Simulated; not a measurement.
# V2Si2O8, a composed functional: a self-consistent calculation at fixed positions

Program: an electronic-structure code (development build), plane waves with its own PAW datasets. The cell is a known structure type with other elements put in, at an estimated volume. It was generated, and needn't be a real material.

## Input

Lengths are in Å, energies in eV and positions fractional. Keys for the starting density, mixing and convergence are left out.

```yaml
crystal:
  lattice:
    - [0.0, 4.71475466, 0.0]
    - [4.71475466, 0.0, 0.0]
    - [2.35737733, 2.35737733, -5.23363604]
  atoms:
    - { symbol: V, position: [0.5, 0.5, 0.0] }
    - { symbol: V, position: [0.25, 0.75, 0.5] }
    - { symbol: Si, position: [0.0, 0.0, 0.0] }
    - { symbol: Si, position: [0.75, 0.25, 0.5] }
    - { symbol: O, position: [0.21, 0.35, 0.86] }
    - { symbol: O, position: [0.1, 0.18, 0.36] }
    - { symbol: O, position: [0.93, 0.79, 0.86] }
    - { symbol: O, position: [0.54, 0.46, 0.36] }
    - { symbol: O, position: [0.54, 0.9, 0.64] }
    - { symbol: O, position: [0.65, 0.07, 0.14] }
    - { symbol: O, position: [0.82, 0.46, 0.64] }
    - { symbol: O, position: [0.21, 0.79, 0.14] }
kpoints:
  mp_grid: { grid: [4, 4, 4], shift: [0.0, 0.0, 0.5] }
magnetization:
  spin_polarized: false
scf:
  occupations: { method: fermi_dirac }
  lower_state_search: "off"
hamiltonian:
  pseudopotentials: { kind: paw }
  xc: { exchange: r2scan, correlation: pbe }
basis:
  ecutwfc: 500
```

## Result

- Free energy: -11667.6074 eV per cell, -972.3006 eV per atom (its zero depends on the PAW datasets)
- Energy extrapolated to zero smearing: -11667.4704 eV per cell
- Valence electrons: 82
- k-points at the start of the run: 12
- Spin: not polarised

Electrons near each atom are the smooth valence density's integral over a sphere (radii in Å: V 1.40, Si 1.40, O 0.95). The spheres may overlap, only waves up to 11 Å⁻¹ are summed, and the values aren't ionic charges.

| Atom | Electrons |
|---|---|
| V 1 | 11.91 |
| V 2 | 11.91 |
| Si 3 | 6.84 |
| Si 4 | 6.84 |
| O 5 | 5.83 |
| O 6 | 5.83 |
| O 7 | 5.83 |
| O 8 | 5.83 |
| O 9 | 5.83 |
| O 10 | 5.83 |
| O 11 | 5.83 |
| O 12 | 5.83 |

Long-wave Fourier components of the smooth valence density, as its integral over the cell times exp(-iG·r), in electrons:

| h k l | d, Å | Re | Im |
|---|---|---|---|
| 0 1 0 | 4.299 | -7.41 | 7.41 |
| 0 1 1 | 4.299 | -7.41 | -7.41 |
| 1 0 0 | 4.299 | -7.41 | -7.41 |
| 1 0 1 | 4.299 | -7.41 | 7.41 |
| 1 1 0 | 2.812 | 14.1 | 0.00 |
| 1 1 2 | 2.812 | 14.1 | 0.00 |
| 1 -1 1 | 2.812 | 14.1 | 0.00 |
| 1 -1 -1 | 2.812 | 14.1 | 0.00 |
| 0 1 2 | 2.805 | 0.86 | -0.86 |
| 0 1 -1 | 2.805 | 0.86 | 0.86 |
| 1 0 2 | 2.805 | 0.86 | 0.86 |
| 1 0 -1 | 2.805 | 0.86 | -0.86 |
| 0 0 2 | 2.617 | 9.96 | 0.00 |
| 0 2 1 | 2.357 | -2.74 | 0.00 |

This state isn't known to be the ground state.
